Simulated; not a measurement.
# Y2K2S4, PBE: a self-consistent calculation at fixed positions

Program: an electronic-structure code (development build), plane waves with its own PAW datasets. The cell is strained, with displaced atoms. It was generated, and needn't be a real material.

## Input

Lengths are in Å, energies in eV and positions fractional. Keys for the starting density, mixing and convergence are left out.

```yaml
crystal:
  lattice:
    - [5.90426, 3.393135, -0.01238]
    - [-1.940736, 3.345761, 0.001068]
    - [1.95589, 1.126243, 7.166591]
  atoms:
    - { symbol: "Y", position: [0.994499, 0.512764, 0.503153] }
    - { symbol: "Y", position: [0.500263, 0.990199, 0.500376] }
    - { symbol: K, position: [0.001472, 0.006316, 0.989289] }
    - { symbol: K, position: [0.50628, 0.492598, 0.99578] }
    - { symbol: S, position: [0.268557, 0.489284, 0.711306] }
    - { symbol: S, position: [0.761421, 0.979174, 0.706693] }
    - { symbol: S, position: [0.232418, 0.992832, 0.297762] }
    - { symbol: S, position: [0.73564, 0.496091, 0.298739] }
kpoints:
  mp_grid: { grid: [3, 5, 3], shift: [0.0, 0.5, 0.0] }
magnetization:
  spin_polarized: false
scf:
  occupations: { method: fermi_dirac }
  lower_state_search: "off"
hamiltonian:
  pseudopotentials: { kind: paw }
  xc: pbe
basis:
  ecutwfc: 420
```

## Result

- Free energy: -14396.0422 eV per cell, -1799.5053 eV per atom (its zero depends on the PAW datasets)
- Energy extrapolated to zero smearing: -14396.0422 eV per cell
- Valence electrons: 64
- k-points at the start of the run: 23
- Spin: not polarised

Electrons near each atom are the smooth valence density's integral over a sphere (radii in Å: Y 1.40, K 1.40, S 1.32). The spheres may overlap, only waves up to 11 Å⁻¹ are summed, and the values aren't ionic charges.

| Atom | Electrons |
|---|---|
| Y 1 | 8.94 |
| Y 2 | 8.94 |
| K 3 | 7.89 |
| K 4 | 7.90 |
| S 5 | 5.45 |
| S 6 | 5.48 |
| S 7 | 5.44 |
| S 8 | 5.46 |

Long-wave Fourier components of the smooth valence density, as the integral over the cell of the density times exp(-iG·r), in electrons:

| h k l | d, Å | Re | Im |
|---|---|---|---|
| 0 0 1 | 7.171 | -8.81 | 1.07 |
| 1 0 0 | 6.499 | -0.13 | 0.57 |
| 1 0 1 | 5.744 | 0.03 | -0.14 |
| 1 0 -1 | 4.228 | 0.00 | -0.34 |
| 0 1 0 | 3.868 | -0.02 | 0.76 |
| 1 0 2 | 3.631 | 0.19 | 0.87 |
| 0 0 2 | 3.585 | 12.2 | 1.36 |
| 0 1 1 | 3.405 | -0.21 | -1.34 |
| 0 1 -1 | 3.403 | 0.04 | -1.51 |
| 2 0 1 | 3.361 | 0.49 | -0.30 |
| 1 -1 0 | 3.330 | 1.12 | -0.71 |
| 1 1 0 | 3.318 | 0.28 | -0.25 |
| 2 0 0 | 3.249 | 10.1 | -0.22 |
| 1 -1 1 | 3.213 | 10.0 | 1.43 |

This state isn't known to be the ground state.
